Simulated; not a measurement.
# As4Pa2, a composed functional: a self-consistent calculation at fixed positions

Program: an electronic-structure code (development build), plane waves with its own PAW datasets. The cell matches entry 8000223 of the Crystallography Open Database, at 1.038 times its volume per atom.

## Input

Lengths are in Å, energies in eV and positions fractional. Keys for the starting density, mixing and convergence are left out.

```yaml
crystal:
  lattice:
    - [4.017264, 0.0, 0.0]
    - [0.0, 4.017264, 0.0]
    - [0.0, 0.0, 8.227899]
  atoms:
    - { symbol: As, position: [0.0, 0.5, 0.33] }
    - { symbol: As, position: [0.5, 0.0, 0.67] }
    - { symbol: As, position: [0.0, 0.0, 0.0] }
    - { symbol: As, position: [0.5, 0.5, 0.0] }
    - { symbol: Pa, position: [0.0, 0.5, 0.735] }
    - { symbol: Pa, position: [0.5, 0.0, 0.265] }
kpoints:
  mp_grid: { grid: [3, 3, 2], shift: [0, 0, 0] }
magnetization:
  spin_polarized: false
scf:
  occupations: { method: fermi_dirac }
hamiltonian:
  pseudopotentials: { kind: paw }
  xc:
    exchange: pbe
    correlation: pbe
    exx: { coeff: 0.235, omega: 0.289 }
basis:
  ecutwfc: 420
```

## Result

The hybrid ran on the mesh above. Its free energy and density were then corrected to a 5×5×3 mesh, by adding the change that a PBE run showed between the two meshes.

- Free energy: -46731.7709 eV per cell, -7788.6285 eV per atom (its zero depends on the PAW datasets)
- Valence electrons: 86
- k-points at the start of the run: 6
- Spin: not polarised

Electrons near each atom are the smooth valence density's integral over a sphere (radii in Å: As 1.40, Pa 1.40). The spheres may overlap, only waves up to 11 Å⁻¹ are summed, and the values aren't ionic charges.

| Atom | Electrons |
|---|---|
| As 1 | 14.26 |
| As 2 | 14.26 |
| As 3 | 14.15 |
| As 4 | 14.15 |
| Pa 5 | 9.59 |
| Pa 6 | 9.59 |

Long-wave Fourier components of the smooth valence density, as its integral over the cell times exp(-iG·r), in electrons:

| h k l | d, Å | Re | Im |
|---|---|---|---|
| 0 0 1 | 8.228 | 12.5 | 0.00 |
| 0 0 2 | 4.114 | -3.23 | 0.00 |
| 0 1 1 | 3.610 | 0.00 | 7.54 |
| 0 1 -1 | 3.610 | 0.00 | -7.54 |
| 1 0 1 | 3.610 | 0.00 | -7.54 |
| 1 0 -1 | 3.610 | 0.00 | 7.54 |
| 0 1 2 | 2.874 | 0.00 | -15.2 |
| 0 1 -2 | 2.874 | 0.00 | 15.2 |
| 1 0 2 | 2.874 | 0.00 | 15.2 |
| 1 0 -2 | 2.874 | 0.00 | -15.2 |
| 1 1 0 | 2.841 | -8.14 | 0.00 |
| 1 -1 0 | 2.841 | -8.14 | 0.00 |
| 0 0 3 | 2.743 | 39.7 | 0.00 |
| 1 1 1 | 2.685 | 28.2 | 0.00 |

This state isn't known to be the ground state.
